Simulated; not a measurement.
# B2O6V2, r2SCAN: a self-consistent calculation at fixed positions

Program: an electronic-structure code (development build), plane waves with its own PAW datasets. The cell is strained, with displaced atoms. It was generated, and needn't be a real material.

## Input

Lengths are in Å, energies in eV and positions fractional. Keys for the starting density, mixing and convergence are left out.

```yaml
crystal:
  lattice:
    - [2.287189, 3.957385, -0.017427]
    - [-2.369245, 4.004761, 0.011122]
    - [-0.002447, -2.657849, 4.802181]
  atoms:
    - { symbol: B, position: [0.243395, 0.261675, 0.749888] }
    - { symbol: B, position: [0.754726, 0.757038, 0.239023] }
    - { symbol: O, position: [0.964717, 0.24062, 0.748145] }
    - { symbol: O, position: [0.565681, 0.9245, 0.743122] }
    - { symbol: O, position: [0.256821, 0.538285, 0.742922] }
    - { symbol: O, position: [0.051289, 0.769691, 0.257715] }
    - { symbol: O, position: [0.455644, 0.051601, 0.245505] }
    - { symbol: O, position: [0.745176, 0.463058, 0.250406] }
    - { symbol: V, position: [0.001351, 0.018911, 0.997073] }
    - { symbol: V, position: [0.487502, 0.507468, 0.500582] }
kpoints:
  mp_grid: { grid: [5, 5, 4], shift: [0.5, 0.5, 0.5] }
magnetization:
  spin_polarized: false
scf:
  occupations: { method: fermi_dirac }
  lower_state_search: "off"
hamiltonian:
  pseudopotentials: { kind: paw }
  xc: r2scan
basis:
  ecutwfc: 500
```

## Result

- Free energy: -9566.4309 eV per cell, -956.6431 eV per atom (its zero depends on the PAW datasets)
- Energy extrapolated to zero smearing: -9566.2310 eV per cell
- Valence electrons: 68
- k-points at the start of the run: 50
- Spin: not polarised

Electrons near each atom are the smooth valence density's integral over a sphere (radii in Å: B 1.15, O 0.95, V 1.40). The spheres may overlap, only waves up to 11 Å⁻¹ are summed, and the values aren't ionic charges.

| Atom | Electrons |
|---|---|
| B 1 | 5.19 |
| B 2 | 5.26 |
| O 3 | 6.01 |
| O 4 | 5.84 |
| O 5 | 5.98 |
| O 6 | 5.97 |
| O 7 | 5.95 |
| O 8 | 5.90 |
| V 9 | 12.63 |
| V 10 | 12.75 |

Long-wave Fourier components of the smooth valence density, as the integral over the cell of the density times exp(-iG·r), in electrons:

| h k l | d, Å | Re | Im |
|---|---|---|---|
| 0 0 1 | 4.800 | -0.54 | 0.21 |
| 0 1 0 | 3.913 | 0.29 | 0.05 |
| 1 1 -1 | 3.838 | -0.59 | -1.36 |
| 1 0 0 | 3.828 | 0.02 | -0.66 |
| 0 1 -1 | 3.518 | 11.7 | -1.16 |
| 1 0 -1 | 3.502 | 11.2 | 0.42 |
| 1 1 0 | 3.481 | 11.5 | -1.11 |
| 0 1 1 | 2.705 | 20.4 | -2.07 |
| 1 1 -2 | 2.672 | 20.1 | -1.44 |
| 1 0 1 | 2.656 | 20.0 | 1.11 |
| 0 0 2 | 2.400 | -10.4 | -0.49 |
| 1 0 -2 | 2.347 | 0.08 | -1.77 |
| 0 1 -2 | 2.337 | -0.11 | -1.13 |
| 1 1 1 | 2.331 | 0.09 | -1.65 |

This state isn't known to be the ground state.
